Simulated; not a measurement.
# Pt2RhMg3Nd3, a composed functional: a self-consistent calculation at fixed positions

Program: an electronic-structure code (development build), plane waves with its own PAW datasets. The cell is a crystal's, with a point defect. It was generated, and needn't be a real material.

## Input

Lengths are in Å, energies in eV and positions fractional. Keys for the starting density, mixing and convergence are left out.

```yaml
crystal:
  lattice:
    - [7.630917, 0.022685, 0.005232]
    - [-3.795812, 6.547236, -0.041371]
    - [0.002875, -0.024593, 4.129995]
  atoms:
    - { symbol: Pt, position: [0.315739, 0.648128, 0.483102] }
    - { symbol: Rh, position: [0.625717, 0.316356, 0.441026] }
    - { symbol: Mg, position: [0.26336, 0.015127, 0.474383] }
    - { symbol: Mg, position: [0.757614, 0.783876, 0.470386] }
    - { symbol: Mg, position: [0.021791, 0.234757, 0.528486] }
    - { symbol: Pt, position: [0.992327, 0.010089, 0.005716] }
    - { symbol: Nd, position: [0.597298, 0.985915, 0.933399] }
    - { symbol: Nd, position: [0.440895, 0.43727, 0.986968] }
    - { symbol: Nd, position: [0.037844, 0.588945, 0.013369] }
kpoints:
  mp_grid: { grid: [3, 3, 4], shift: [0.5, 0.5, 0.5] }
magnetization:
  spin_polarized: false
scf:
  occupations: { method: fermi_dirac, width: 0.011 }
  lower_state_search: "off"
hamiltonian:
  pseudopotentials: { kind: paw }
  xc: { exchange: { b88: 0.65, rpbe: 0.35 }, correlation: lyp }
basis:
  ecutwfc: 420
```

## Result

- Free energy: -59311.6990 eV per cell, -6590.1888 eV per atom (its zero depends on the PAW datasets)
- Energy extrapolated to zero smearing: -59311.6850 eV per cell
- Valence electrons: 125
- k-points at the start of the run: 18
- Spin: not polarised

Electrons near each atom are the smooth valence density's integral over a sphere (radii in Å: Pt 1.40, Rh 1.40, Mg 1.40, Nd 1.40). The spheres may overlap, only waves up to 11 Å⁻¹ are summed, and the values aren't ionic charges.

| Atom | Electrons |
|---|---|
| Pt 1 | 17.09 |
| Rh 2 | 16.22 |
| Mg 3 | 9.07 |
| Mg 4 | 9.11 |
| Mg 5 | 9.17 |
| Pt 6 | 17.07 |
| Nd 7 | 11.59 |
| Nd 8 | 11.60 |
| Nd 9 | 11.58 |

Long-wave Fourier components of the smooth valence density, as its integral over the cell times exp(-iG·r), in electrons:

| h k l | d, Å | Re | Im |
|---|---|---|---|
| 1 0 0 | 6.613 | -1.59 | -4.59 |
| 1 -1 0 | 6.579 | 5.35 | 6.31 |
| 0 1 0 | 6.558 | 3.09 | -0.48 |
| 0 0 1 | 4.130 | -9.93 | -4.48 |
| 2 -1 0 | 3.815 | 17.6 | 12.6 |
| 1 1 0 | 3.803 | 21.3 | 9.90 |
| 1 -2 0 | 3.784 | 26.6 | 4.53 |
| 0 1 -1 | 3.514 | 8.01 | -1.59 |
| 1 0 -1 | 3.510 | 12.1 | 3.65 |
| 1 -1 1 | 3.509 | 0.92 | 1.71 |
| 1 0 1 | 3.495 | 13.2 | 5.12 |
| 1 -1 -1 | 3.486 | 15.8 | 2.62 |
| 0 1 1 | 3.476 | 7.78 | 6.10 |
| 2 0 0 | 3.307 | 10.6 | -7.11 |

This state isn't known to be the ground state.
